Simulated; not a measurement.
# Cs2Ni2Cl6, PBE with spin-orbit coupling: a self-consistent calculation at fixed positions

Program: an electronic-structure code (development build), plane waves with its own PAW datasets. The cell is a known structure type with other elements put in, then strained and with its atoms displaced. It was generated, and needn't be a real material.

## Input

Lengths are in Å, energies in eV and positions fractional. Keys for the starting density, mixing and convergence are left out.

```yaml
crystal:
  lattice:
    - [7.153417, 0.097794, 0.077876]
    - [-3.492017, 6.081665, -0.117935]
    - [0.06522, -0.076394, 6.133766]
  atoms:
    - { symbol: Cs, position: [0.350026, 0.66736, 0.769436] }
    - { symbol: Cs, position: [0.660006, 0.368002, 0.233109] }
    - { symbol: Ni, position: [0.00833, 0.960411, 0.016565] }
    - { symbol: Ni, position: [0.9973, 0.007522, 0.456255] }
    - { symbol: Cl, position: [0.174982, 0.859666, 0.227511] }
    - { symbol: Cl, position: [0.287524, 0.145606, 0.793059] }
    - { symbol: Cl, position: [0.146054, 0.296138, 0.250982] }
    - { symbol: Cl, position: [0.824111, 0.141943, 0.755164] }
    - { symbol: Cl, position: [0.669748, 0.828779, 0.232195] }
    - { symbol: Cl, position: [0.842443, 0.650766, 0.73165] }
kpoints:
  mp_grid: { grid: [3, 3, 3], shift: [0.5, 0.5, 0.5] }
magnetization:
  noncollinear: true
  spin_orbit: true
scf:
  occupations: { method: fermi_dirac, width: 0.0165 }
hamiltonian:
  pseudopotentials: { kind: paw_fr }
  xc: pbe
basis:
  ecutwfc: 420
```

## Result

- Free energy: -29517.0377 eV per cell, -2951.7038 eV per atom (its zero depends on the PAW datasets)
- Energy extrapolated to zero smearing: -29517.0328 eV per cell
- Valence electrons: 96
- k-points at the start of the run: 14
- Spin: spinor wavefunctions, with every site's spin moment under 0.01 μB

Electrons near each atom are the smooth valence density's integral over a sphere (radii in Å: Cs 1.40, Ni 1.38, Cl 1.28). The spheres may overlap, only waves up to 11 Å⁻¹ are summed, and the values aren't ionic charges.

| Atom | Electrons |
|---|---|
| Cs 1 | 6.69 |
| Cs 2 | 6.70 |
| Ni 3 | 17.54 |
| Ni 4 | 17.29 |
| Cl 5 | 6.30 |
| Cl 6 | 6.22 |
| Cl 7 | 6.25 |
| Cl 8 | 6.15 |
| Cl 9 | 6.20 |
| Cl 10 | 6.17 |

Long-wave Fourier components of the smooth valence density, as its integral over the cell times exp(-iG·r), in electrons:

| h k l | d, Å | Re | Im |
|---|---|---|---|
| 1 0 0 | 6.252 | 33.7 | -0.54 |
| 0 0 1 | 6.131 | 4.62 | -6.22 |
| 0 1 0 | 6.127 | 33.6 | 3.71 |
| 1 -1 0 | 6.102 | 35.6 | -4.60 |
| 1 -1 1 | 4.395 | -2.17 | -13.5 |
| 0 1 -1 | 4.391 | 2.22 | 9.77 |
| 1 0 1 | 4.391 | -0.42 | -7.97 |
| 1 0 -1 | 4.364 | -1.09 | 2.16 |
| 0 1 1 | 4.279 | 0.60 | -1.73 |
| 1 -1 -1 | 4.258 | 2.07 | 1.39 |
| 1 1 0 | 3.590 | 28.4 | -2.37 |
| 2 -1 0 | 3.575 | 27.4 | -5.98 |
| 1 -2 0 | 3.505 | 26.0 | -2.34 |
| 2 0 0 | 3.126 | 12.9 | -2.59 |

A later search on this cell and these settings reached a state 119 meV per atom lower, so the state above isn't the ground state.
